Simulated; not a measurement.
# La4Ni2O8, a composed functional +U: a self-consistent calculation at fixed positions

Program: an electronic-structure code (development build), plane waves with its own PAW datasets. The cell matches entry 1006045 of the Crystallography Open Database, at 0.996 times its volume per atom.

## Input

Lengths are in Å, energies in eV and positions fractional. Keys for the starting density, mixing and convergence are left out.

```yaml
crystal:
  lattice:
    - [-2.72167655, 0.0, 6.24838486]
    - [0.0, -5.52085988, 0.0]
    - [2.72167655, 0.0, 6.24838486]
  atoms:
    - { symbol: La, position: [0.3634, 0.0099, 0.3634] }
    - { symbol: La, position: [0.8634, 0.4901, 0.8634] }
    - { symbol: La, position: [0.6366, 0.9901, 0.6366] }
    - { symbol: La, position: [0.1366, 0.5099, 0.1366] }
    - { symbol: Ni, position: [0.0, 0.0, 0.0] }
    - { symbol: Ni, position: [0.5, 0.5, 0.5] }
    - { symbol: O, position: [0.7405, 0.75, 0.2405] }
    - { symbol: O, position: [0.7595, 0.25, 0.2595] }
    - { symbol: O, position: [0.2595, 0.25, 0.7595] }
    - { symbol: O, position: [0.2405, 0.75, 0.7405] }
    - { symbol: O, position: [0.1778, 0.9603, 0.1778] }
    - { symbol: O, position: [0.6778, 0.5397, 0.6778] }
    - { symbol: O, position: [0.8222, 0.0397, 0.8222] }
    - { symbol: O, position: [0.3222, 0.4603, 0.3222] }
kpoints:
  mp_grid: { grid: [4, 3, 4], shift: [0.0, 0.5, 0.0] }
magnetization:
  spin_polarized: false
scf:
  occupations: { method: fermi_dirac, width: 0.0535 }
  lower_state_search: "off"
hamiltonian:
  pseudopotentials: { kind: paw }
  xc: { exchange: r2scan, correlation: pbe }
  hubbard:
    projectors: all-electron-ortho-atomic
    sites: [{ species: Ni, l: d, u_eff: 2.21 }]
basis:
  ecutwfc: 500
```

## Result

- Free energy: -41311.7570 eV per cell, -2950.8398 eV per atom (its zero depends on the PAW datasets)
- Energy extrapolated to zero smearing: -41311.7309 eV per cell
- Valence electrons: 128
- k-points at the start of the run: 14
- Spin: not polarised

Electrons near each atom are the smooth valence density's integral over a sphere (radii in Å: La 1.40, Ni 1.38, O 0.95). The spheres may overlap, only waves up to 11 Å⁻¹ are summed, and the values aren't ionic charges.

| Atom | Electrons |
|---|---|
| La 1 | 8.21 |
| La 2 | 8.21 |
| La 3 | 8.21 |
| La 4 | 8.21 |
| Ni 5 | 18.25 |
| Ni 6 | 18.25 |
| O 7 | 5.78 |
| O 8 | 5.78 |
| O 9 | 5.78 |
| O 10 | 5.78 |
| O 11 | 5.68 |
| O 12 | 5.68 |
| O 13 | 5.68 |
| O 14 | 5.68 |

Eigenvalues of the Hubbard occupation matrices (for one spin):

- Ni 5 3d: 0.45 0.84 0.98 0.98 0.99
- Ni 6 3d: 0.45 0.84 0.98 0.98 0.99

Long-wave Fourier components of the smooth valence density, as its integral over the cell times exp(-iG·r), in electrons:

| h k l | d, Å | Re | Im |
|---|---|---|---|
| 1 0 1 | 6.248 | 37.0 | 0.00 |
| 1 1 1 | 4.137 | 3.18 | 0.00 |
| 1 -1 1 | 4.137 | -3.18 | 0.00 |
| 0 1 1 | 3.702 | 24.0 | 0.00 |
| 0 1 -1 | 3.702 | 24.0 | 0.00 |
| 1 1 0 | 3.702 | 24.0 | 0.00 |
| 1 -1 0 | 3.702 | 24.0 | 0.00 |
| 2 0 2 | 3.124 | 24.8 | 0.00 |
| 1 1 2 | 2.838 | 21.9 | 0.00 |
| 1 -1 2 | 2.838 | 21.9 | 0.00 |
| 2 1 1 | 2.838 | 21.9 | 0.00 |
| 2 -1 1 | 2.838 | 21.9 | 0.00 |
| 0 2 0 | 2.760 | 37.9 | 0.00 |
| 1 0 -1 | 2.722 | 39.6 | 0.00 |

This state isn't known to be the ground state.
